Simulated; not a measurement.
# Cu2Si2Sr, PBE0: a self-consistent calculation at fixed positions

Program: an electronic-structure code (development build), plane waves with its own PAW datasets. The cell is strained, with displaced atoms. It was generated, and needn't be a real material.

## Input

Lengths are in Å, energies in eV and positions fractional. Keys for the starting density, mixing and convergence are left out.

```yaml
crystal:
  lattice:
    - [0.00344, 4.142652, -0.084982]
    - [4.053582, 0.00344, -0.020809]
    - [2.053284, 2.174215, -5.036492]
  atoms:
    - { symbol: Cu, position: [0.754443, 0.254022, 0.5009], spin: 1.0 }
    - { symbol: Cu, position: [0.252089, 0.750097, 0.497446], spin: 1.0 }
    - { symbol: Si, position: [0.378587, 0.377529, 0.249893] }
    - { symbol: Si, position: [0.626136, 0.632914, 0.757708] }
    - { symbol: Sr, position: [0.989986, 0.988236, 0.005939] }
kpoints:
  mp_grid: { grid: [3, 3, 2], shift: [0, 0, 0] }
magnetization:
  spin_polarized: true
scf:
  occupations: { method: fermi_dirac }
hamiltonian:
  pseudopotentials: { kind: paw }
  xc: pbe0
basis:
  ecutwfc: 420
```

## Result

The hybrid ran on the mesh above. Its free energy and density were then corrected to a 5×5×4 mesh, by adding the change that a PBE run showed between the two meshes.

- Free energy: -18069.6105 eV per cell, -3613.9221 eV per atom (its zero depends on the PAW datasets)
- Valence electrons: 56
- k-points at the start of the run: 10
- Spin: collinear
- Total spin moment of the cell: about 0.1 μB

Electrons near each atom are the smooth valence density's integral over a sphere (radii in Å: Cu 1.40, Si 1.40, Sr 1.40). The spheres may overlap, only waves up to 11 Å⁻¹ are summed, and the values aren't ionic charges. The spin moments are the program's own, from other spheres that don't overlap.

| Atom | Electrons | Spin moment, μB |
|---|---|---|
| Cu 1 | 18.77 | 0.01 |
| Cu 2 | 18.77 | 0.01 |
| Si 3 | 3.51 | 0.01 |
| Si 4 | 3.48 | 0.01 |
| Sr 5 | 8.18 | 0.01 |

Long-wave Fourier components of the smooth valence density, as its integral over the cell times exp(-iG·r), in electrons:

| h k l | d, Å | Re | Im |
|---|---|---|---|
| 0 0 1 | 4.980 | -26.9 | -0.46 |
| 1 0 1 | 3.880 | 2.72 | 0.28 |
| 1 0 0 | 3.769 | 3.54 | 0.40 |
| 0 1 1 | 3.768 | 3.98 | 0.37 |
| 0 1 0 | 3.741 | 2.99 | 0.52 |
| 1 1 1 | 2.898 | -22.4 | 1.10 |
| 1 -1 0 | 2.894 | -22.4 | 0.21 |
| 1 0 2 | 2.643 | 5.63 | -0.11 |
| 0 1 2 | 2.581 | 3.64 | -0.07 |
| 0 1 -1 | 2.556 | 4.52 | 0.39 |
| 1 1 2 | 2.545 | 30.6 | -0.40 |
| 1 0 -1 | 2.540 | 4.49 | 0.37 |
| 1 -1 1 | 2.526 | 30.3 | -0.24 |
| 0 0 2 | 2.490 | 28.9 | 0.07 |

This state isn't known to be the ground state.
